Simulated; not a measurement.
# CaMg2Bi2, a composed functional: a self-consistent calculation at fixed positions

Program: an electronic-structure code (development build), plane waves with its own PAW datasets. The cell is strained, with displaced atoms. It was generated, and needn't be a real material.

## Input

Lengths are in Å, energies in eV and positions fractional. Keys for the starting density, mixing and convergence are left out.

```yaml
crystal:
  lattice:
    - [4.558126, -0.004675, 0.111788]
    - [-2.283112, 4.231097, -0.133097]
    - [0.181073, -0.144396, 7.759652]
  atoms:
    - { symbol: Ca, position: [0.968233, 0.995358, 0.97975] }
    - { symbol: Mg, position: [0.386935, 0.688398, 0.630417] }
    - { symbol: Mg, position: [0.694324, 0.32912, 0.344324] }
    - { symbol: Bi, position: [0.3267, 0.640563, 0.257133] }
    - { symbol: Bi, position: [0.639579, 0.310832, 0.778104] }
kpoints:
  mp_grid: { grid: [5, 4, 3], shift: [0.0, 0.0, 0.0] }
magnetization:
  spin_polarized: false
scf:
  occupations: { method: fermi_dirac }
  lower_state_search: "off"
hamiltonian:
  pseudopotentials: { kind: paw }
  xc: { exchange: rpbe, correlation: lyp }
basis:
  ecutwfc: 420
```

## Result

- Free energy: -30472.0323 eV per cell, -6094.4065 eV per atom (its zero depends on the PAW datasets)
- Energy extrapolated to zero smearing: -30472.0311 eV per cell
- Valence electrons: 60
- k-points at the start of the run: 31
- Spin: not polarised

Electrons near each atom are the smooth valence density's integral over a sphere (radii in Å: Ca 1.40, Mg 1.40, Bi 1.40). The spheres may overlap, only waves up to 11 Å⁻¹ are summed, and the values aren't ionic charges.

| Atom | Electrons |
|---|---|
| Ca 1 | 8.42 |
| Mg 2 | 8.87 |
| Mg 3 | 8.94 |
| Bi 4 | 13.13 |
| Bi 5 | 13.10 |

Long-wave Fourier components of the smooth valence density, as its integral over the cell times exp(-iG·r), in electrons:

| h k l | d, Å | Re | Im |
|---|---|---|---|
| 0 0 1 | 7.749 | -0.95 | 0.02 |
| 0 1 0 | 4.227 | -10.7 | -1.11 |
| 1 -1 0 | 4.011 | -9.98 | 3.16 |
| 1 0 0 | 4.008 | -13.4 | 2.39 |
| 0 0 2 | 3.874 | -16.5 | 5.57 |
| 0 1 -1 | 3.769 | 4.44 | -7.30 |
| 0 1 1 | 3.654 | 15.6 | 1.52 |
| 1 -1 1 | 3.652 | 17.2 | -0.06 |
| 1 0 1 | 3.596 | 4.54 | -0.49 |
| 1 0 -1 | 3.525 | 16.6 | 5.10 |
| 1 -1 -1 | 3.478 | 3.45 | -4.92 |
| 0 1 -2 | 2.910 | 0.25 | 3.32 |
| 1 -1 2 | 2.873 | 26.2 | -0.51 |
| 1 0 2 | 2.821 | 2.02 | 2.50 |

This state isn't known to be the ground state.
